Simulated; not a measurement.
# Sb4Te2Se4, a composed functional: a self-consistent calculation at fixed positions

Program: an electronic-structure code (development build), plane waves with its own PAW datasets. The cell is a slab in vacuum. It was generated, and needn't be a real material.

## Input

Lengths are in Å, energies in eV and positions fractional. Keys for the starting density, mixing and convergence are left out.

```yaml
crystal:
  lattice:
    - [10.695438, 0.0, 0.0]
    - [-0.081102, -4.067596, 0.0]
    - [0.0, 0.0, 17.602594]
  atoms:
    - { symbol: Sb, position: [0.058243, 0.709726, 0.153827] }
    - { symbol: Sb, position: [0.937196, 0.265961, 0.333564] }
    - { symbol: Sb, position: [0.705743, 0.198973, 0.124322] }
    - { symbol: Sb, position: [0.584092, 0.762799, 0.29923] }
    - { symbol: Te, position: [0.610416, 0.658087, 0.022094] }
    - { symbol: Te, position: [0.482937, 0.225293, 0.203928] }
    - { symbol: Se, position: [0.290534, 0.679224, 0.071562] }
    - { symbol: Se, position: [0.162815, 0.233483, 0.249897] }
    - { symbol: Se, position: [0.956452, 0.172811, 0.050727] }
    - { symbol: Se, position: [0.830056, 0.734583, 0.22873] }
kpoints:
  mp_grid: { grid: [2, 5, 1], shift: [0.5, 0.0, 0.0] }
magnetization:
  spin_polarized: false
scf:
  occupations: { method: methfessel_paxton, width: 0.0412 }
  lower_state_search: "off"
hamiltonian:
  pseudopotentials: { kind: paw }
  xc: { exchange: r2scan, correlation: pbesol }
basis:
  ecutwfc: 500
```

## Result

- Free energy: -61975.6541 eV per cell, -6197.5654 eV per atom (its zero depends on the PAW datasets)
- Energy extrapolated to zero smearing: -61975.6545 eV per cell
- Valence electrons: 156
- k-points at the start of the run: 5
- Spin: not polarised

Electrons near each atom are the smooth valence density's integral over a sphere (radii in Å: Sb 1.40, Te 1.40, Se 1.40). The spheres may overlap, only waves up to 11 Å⁻¹ are summed, and the values aren't ionic charges.

| Atom | Electrons |
|---|---|
| Sb 1 | 12.81 |
| Sb 2 | 12.79 |
| Sb 3 | 12.97 |
| Sb 4 | 12.96 |
| Te 5 | 14.02 |
| Te 6 | 14.06 |
| Se 7 | 14.68 |
| Se 8 | 14.87 |
| Se 9 | 14.83 |
| Se 10 | 14.95 |

Long-wave Fourier components of the smooth valence density, as the integral over the cell of the density times exp(-iG·r), in electrons:

| h k l | d, Å | Re | Im |
|---|---|---|---|
| 0 0 1 | 17.603 | 58.5 | -109 |
| 1 0 0 | 10.693 | 9.94 | 18.7 |
| 1 0 1 | 9.139 | 9.27 | -6.83 |
| 1 0 -1 | 9.139 | -13.6 | 13.2 |
| 0 0 2 | 8.801 | -29.1 | -43.9 |
| 1 0 2 | 6.795 | -8.97 | -2.32 |
| 1 0 -2 | 6.795 | -1.54 | -1.11 |
| 0 0 3 | 5.867 | 9.72 | 0.46 |
| 2 0 0 | 5.347 | 14.3 | -13.2 |
| 1 0 3 | 5.144 | -2.19 | 3.73 |
| 1 0 -3 | 5.144 | 0.68 | 13.7 |
| 2 0 1 | 5.116 | -11.4 | -17.8 |
| 2 0 -1 | 5.116 | 5.32 | 2.87 |
| 2 0 2 | 4.570 | -8.94 | 12.7 |

This state isn't known to be the ground state.
